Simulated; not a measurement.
# Hf4F4Se3, PBE: a self-consistent calculation at fixed positions

Program: an electronic-structure code (development build), plane waves with its own PAW datasets. The cell is a slab in vacuum. It was generated, and needn't be a real material.

## Input

Lengths are in Å, energies in eV and positions fractional. Keys for the starting density, mixing and convergence are left out.

```yaml
crystal:
  lattice:
    - [8.71188, 0.0, 0.0]
    - [-3.158767, -8.792226, 0.0]
    - [0.0, 0.0, 19.51962271]
  atoms:
    - { symbol: Hf, position: [0.987187, 0.534448, 0.4618742] }
    - { symbol: F, position: [0.964436, 0.588425, 0.56454076] }
    - { symbol: Se, position: [0.439217, 0.040455, 0.50400109] }
    - { symbol: Se, position: [0.628361, 0.382416, 0.47568748] }
    - { symbol: Se, position: [0.71573, 0.622484, 0.43545924] }
    - { symbol: Hf, position: [0.209517, 0.265808, 0.5011605] }
    - { symbol: Hf, position: [0.116853, 0.847854, 0.56257377] }
    - { symbol: Hf, position: [0.807824, 0.061709, 0.52858019] }
    - { symbol: F, position: [0.997376, 0.330085, 0.51675422] }
    - { symbol: F, position: [0.127263, 0.770225, 0.45448212] }
    - { symbol: F, position: [0.048871, 0.034424, 0.50437602] }
kpoints:
  mp_grid: { grid: [3, 2, 1], shift: [0.5, 0.5, 0.0] }
magnetization:
  spin_polarized: false
scf:
  occupations: { method: methfessel_paxton, width: 0.0102 }
  lower_state_search: "off"
hamiltonian:
  pseudopotentials: { kind: paw }
  xc: pbe
efield:
  axis: 3
  dipole_correction: true
basis:
  ecutwfc: 420
```

## Result

- Free energy: -82520.0306 eV per cell, -7501.8210 eV per atom (its zero depends on the PAW datasets)
- Energy extrapolated to zero smearing: -82520.0308 eV per cell
- Valence electrons: 180
- k-points at the start of the run: 3
- Spin: not polarised

Electrons near each atom are the smooth valence density's integral over a sphere (radii in Å: Hf 1.40, F 0.96, Se 1.40). The spheres may overlap, only waves up to 11 Å⁻¹ are summed, and the values aren't ionic charges.

| Atom | Electrons |
|---|---|
| Hf 1 | 23.76 |
| F 2 | 6.68 |
| Se 3 | 14.81 |
| Se 4 | 15.00 |
| Se 5 | 15.02 |
| Hf 6 | 23.66 |
| Hf 7 | 23.54 |
| Hf 8 | 23.54 |
| F 9 | 6.71 |
| F 10 | 6.68 |
| F 11 | 6.72 |

Long-wave Fourier components of the smooth valence density, as its integral over the cell times exp(-iG·r), in electrons:

| h k l | d, Å | Re | Im |
|---|---|---|---|
| 0 0 1 | 19.520 | -172 | 1.95 |
| 0 0 2 | 9.760 | 151 | -3.20 |
| 0 1 0 | 8.792 | 1.56 | -8.94 |
| 1 0 0 | 8.199 | 53.2 | -0.24 |
| 0 1 1 | 8.017 | -2.80 | 30.0 |
| 0 1 -1 | 8.017 | -1.58 | -6.96 |
| 1 0 1 | 7.559 | -41.9 | 8.10 |
| 1 0 -1 | 7.559 | -58.5 | -6.71 |
| 1 -1 0 | 7.366 | -8.56 | -35.3 |
| 1 -1 1 | 6.891 | 5.69 | 30.2 |
| 1 -1 -1 | 6.891 | 10.5 | 33.8 |
| 0 1 2 | 6.532 | 4.69 | -52.8 |
| 0 1 -2 | 6.532 | 3.25 | 15.5 |
| 0 0 3 | 6.506 | -122 | 3.41 |

This state isn't known to be the ground state.
